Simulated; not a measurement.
# HSiSrGa, LDA with spin-orbit coupling: a self-consistent calculation at fixed positions

Program: an electronic-structure code (development build), plane waves with its own PAW datasets. The cell is a known structure type with other elements put in, at an estimated volume. It was generated, and needn't be a real material.

## Input

Lengths are in Å, energies in eV and positions fractional. Keys for the starting density, mixing and convergence are left out.

```yaml
crystal:
  lattice:
    - [2.090081, 3.620125, 0.0]
    - [-2.090081, 3.620125, 0.0]
    - [0.0, 0.0, 4.937964]
  atoms:
    - { symbol: H, position: [0.6667, 0.6666, 0.9067] }
    - { symbol: Si, position: [0.3333, 0.3334, 0.4352] }
    - { symbol: Sr, position: [0.0, 0.0, 0.0] }
    - { symbol: Ga, position: [0.6667, 0.6666, 0.5567] }
kpoints:
  mp_grid: { grid: [5, 5, 4], shift: [0.0, 0.0, 0.5] }
magnetization:
  noncollinear: true
  spin_orbit: true
scf:
  occupations: { method: fermi_dirac }
hamiltonian:
  pseudopotentials: { kind: paw_fr }
  xc: lda
basis:
  ecutwfc: 420
```

## Result

- Free energy: -7778.1115 eV per cell, -1944.5279 eV per atom (its zero depends on the PAW datasets)
- Energy extrapolated to zero smearing: -7778.1099 eV per cell
- Valence electrons: 28
- k-points at the start of the run: 30
- Spin: spinor wavefunctions, with every site's spin moment under 0.01 μB

Electrons near each atom are the smooth valence density's integral over a sphere (radii in Å: H 0.66, Si 1.40, Sr 1.40, Ga 1.40). The spheres may overlap, only waves up to 11 Å⁻¹ are summed, and the values aren't ionic charges.

| Atom | Electrons |
|---|---|
| H 1 | 0.67 |
| Si 2 | 3.34 |
| Sr 3 | 8.07 |
| Ga 4 | 12.29 |

Long-wave Fourier components of the smooth valence density, as its integral over the cell times exp(-iG·r), in electrons:

| h k l | d, Å | Re | Im |
|---|---|---|---|
| 0 0 1 | 4.938 | -4.92 | 3.33 |
| 0 1 0 | 3.620 | -0.67 | 7.81 |
| 1 1 0 | 3.620 | -0.66 | -7.81 |
| 1 0 0 | 3.620 | -0.66 | 7.81 |
| 0 1 1 | 2.920 | 5.42 | -7.52 |
| 0 1 -1 | 2.920 | 12.2 | -4.45 |
| 1 0 1 | 2.920 | 5.42 | -7.53 |
| 1 0 -1 | 2.920 | 12.2 | -4.45 |
| 1 1 1 | 2.920 | 12.2 | 4.45 |
| 1 1 -1 | 2.920 | 5.42 | 7.53 |
| 0 0 2 | 2.469 | 10.2 | -4.42 |
| 1 2 0 | 2.090 | 10.2 | 0.00 |
| 1 -1 0 | 2.090 | 10.2 | 0.00 |
| 2 1 0 | 2.090 | 10.2 | 0.00 |

This state isn't known to be the ground state.
